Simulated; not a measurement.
# ZrK2B2O6, a composed functional: a self-consistent calculation at fixed positions

Program: an electronic-structure code (development build), plane waves with its own PAW datasets. The cell is strained, with displaced atoms. It was generated, and needn't be a real material.

## Input

Lengths are in Å, energies in eV and positions fractional. Keys for the starting density, mixing and convergence are left out.

```yaml
crystal:
  lattice:
    - [2.533259, 4.38184, -0.010467]
    - [-2.68907, 4.471798, 0.021345]
    - [0.016775, -2.944271, 5.864436]
  atoms:
    - { symbol: Zr, position: [0.006712, 0.997514, 0.007507] }
    - { symbol: K, position: [0.205449, 0.219382, 0.646471] }
    - { symbol: K, position: [0.786083, 0.760043, 0.366886] }
    - { symbol: B, position: [0.382801, 0.409926, 0.207487] }
    - { symbol: B, position: [0.60448, 0.590994, 0.782502] }
    - { symbol: O, position: [0.224627, 0.270956, 0.207615] }
    - { symbol: O, position: [0.705542, 0.27917, 0.214613] }
    - { symbol: O, position: [0.277744, 0.70844, 0.220066] }
    - { symbol: O, position: [0.314607, 0.752294, 0.781964] }
    - { symbol: O, position: [0.778734, 0.715834, 0.788543] }
    - { symbol: O, position: [0.757109, 0.29585, 0.786905] }
kpoints:
  mp_grid: { grid: [4, 4, 3], shift: [0.5, 0.0, 0.0] }
magnetization:
  spin_polarized: false
scf:
  occupations: { method: fermi_dirac }
  lower_state_search: "off"
hamiltonian:
  pseudopotentials: { kind: paw }
  xc: { exchange: { slater: 0.37, rpw86: 0.63 }, correlation: lyp }
basis:
  ecutwfc: 420
```

## Result

- Free energy: -10913.6617 eV per cell, -992.1511 eV per atom (its zero depends on the PAW datasets)
- Energy extrapolated to zero smearing: -10913.6617 eV per cell
- Valence electrons: 72
- k-points at the start of the run: 24
- Spin: not polarised

Electrons near each atom are the smooth valence density's integral over a sphere (radii in Å: Zr 1.40, K 1.40, B 1.15, O 0.95). The spheres may overlap, only waves up to 11 Å⁻¹ are summed, and the values aren't ionic charges.

| Atom | Electrons |
|---|---|
| Zr 1 | 10.45 |
| K 2 | 7.92 |
| K 3 | 7.93 |
| B 4 | 5.48 |
| B 5 | 6.16 |
| O 6 | 5.99 |
| O 7 | 5.87 |
| O 8 | 5.93 |
| O 9 | 5.97 |
| O 10 | 5.98 |
| O 11 | 5.92 |

Long-wave Fourier components of the smooth valence density, as the integral over the cell of the density times exp(-iG·r), in electrons:

| h k l | d, Å | Re | Im |
|---|---|---|---|
| 0 0 1 | 5.868 | 8.58 | 0.08 |
| 0 1 0 | 4.432 | 1.08 | 0.32 |
| 1 1 -1 | 4.289 | 5.69 | 0.70 |
| 1 0 0 | 4.286 | 6.07 | 0.00 |
| 0 1 -1 | 4.034 | 7.12 | -1.57 |
| 1 0 -1 | 3.971 | 7.77 | -1.03 |
| 1 1 0 | 3.957 | 6.66 | -4.42 |
| 0 1 1 | 3.187 | 1.22 | -0.08 |
| 1 1 -2 | 3.117 | -0.16 | 3.88 |
| 1 0 1 | 3.108 | 0.46 | -0.01 |
| 0 0 2 | 2.934 | -22.5 | -0.51 |
| 0 1 -2 | 2.773 | 24.6 | 1.30 |
| 1 0 -2 | 2.768 | 22.0 | 0.87 |
| 1 1 1 | 2.758 | 20.7 | -1.06 |

This state isn't known to be the ground state.
